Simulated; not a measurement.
# La2AgO3, r2SCAN: a self-consistent calculation at fixed positions

Program: an electronic-structure code (development build), plane waves with its own PAW datasets. The cell is a known structure type with other elements put in, at an estimated volume. It was generated, and needn't be a real material.

## Input

Lengths are in Å, energies in eV and positions fractional. Keys for the starting density, mixing and convergence are left out.

```yaml
crystal:
  lattice:
    - [0.0, 3.663287, 0.0]
    - [4.103626, 0.0, 0.0]
    - [2.051813, 1.831644, -6.63609]
  atoms:
    - { symbol: La, position: [0.355, 0.355, 0.29] }
    - { symbol: La, position: [0.645, 0.645, 0.71] }
    - { symbol: Ag, position: [0.0, 0.0, 0.0] }
    - { symbol: O, position: [0.0, 0.5, 0.0] }
    - { symbol: O, position: [0.16, 0.16, 0.68] }
    - { symbol: O, position: [0.84, 0.84, 0.32] }
kpoints:
  mp_grid: { grid: [5, 5, 3], shift: [0.5, 0.5, 0.5] }
magnetization:
  spin_polarized: false
scf:
  occupations: { method: fermi_dirac }
  lower_state_search: "off"
hamiltonian:
  pseudopotentials: { kind: paw }
  xc: r2scan
basis:
  ecutwfc: 500
```

## Result

- Free energy: -21844.6493 eV per cell, -3640.7749 eV per atom (its zero depends on the PAW datasets)
- Energy extrapolated to zero smearing: -21844.6122 eV per cell
- Valence electrons: 59
- k-points at the start of the run: 38
- Spin: not polarised

Electrons near each atom are the smooth valence density's integral over a sphere (radii in Å: La 1.40, Ag 1.40, O 0.95). The spheres may overlap, only waves up to 11 Å⁻¹ are summed, and the values aren't ionic charges.

| Atom | Electrons |
|---|---|
| La 1 | 8.15 |
| La 2 | 8.15 |
| Ag 3 | 18.55 |
| O 4 | 5.73 |
| O 5 | 5.63 |
| O 6 | 5.63 |

Long-wave Fourier components of the smooth valence density, as its integral over the cell times exp(-iG·r), in electrons:

| h k l | d, Å | Re | Im |
|---|---|---|---|
| 0 0 1 | 6.636 | 13.9 | 0.00 |
| 0 1 0 | 3.921 | 8.13 | 0.00 |
| 0 1 1 | 3.921 | 8.13 | 0.00 |
| 1 0 0 | 3.531 | 18.0 | 0.00 |
| 1 0 1 | 3.531 | 18.0 | 0.00 |
| 0 0 2 | 3.318 | 4.04 | 0.00 |
| 0 1 2 | 3.009 | 6.52 | 0.00 |
| 0 1 -1 | 3.009 | 6.52 | 0.00 |
| 1 0 2 | 2.822 | 14.3 | 0.00 |
| 1 0 -1 | 2.822 | 14.3 | 0.00 |
| 1 1 1 | 2.733 | 22.8 | 0.00 |
| 1 -1 0 | 2.733 | 22.8 | 0.00 |
| 1 1 0 | 2.527 | 2.11 | 0.00 |
| 1 1 2 | 2.527 | 2.11 | 0.00 |

This state isn't known to be the ground state.
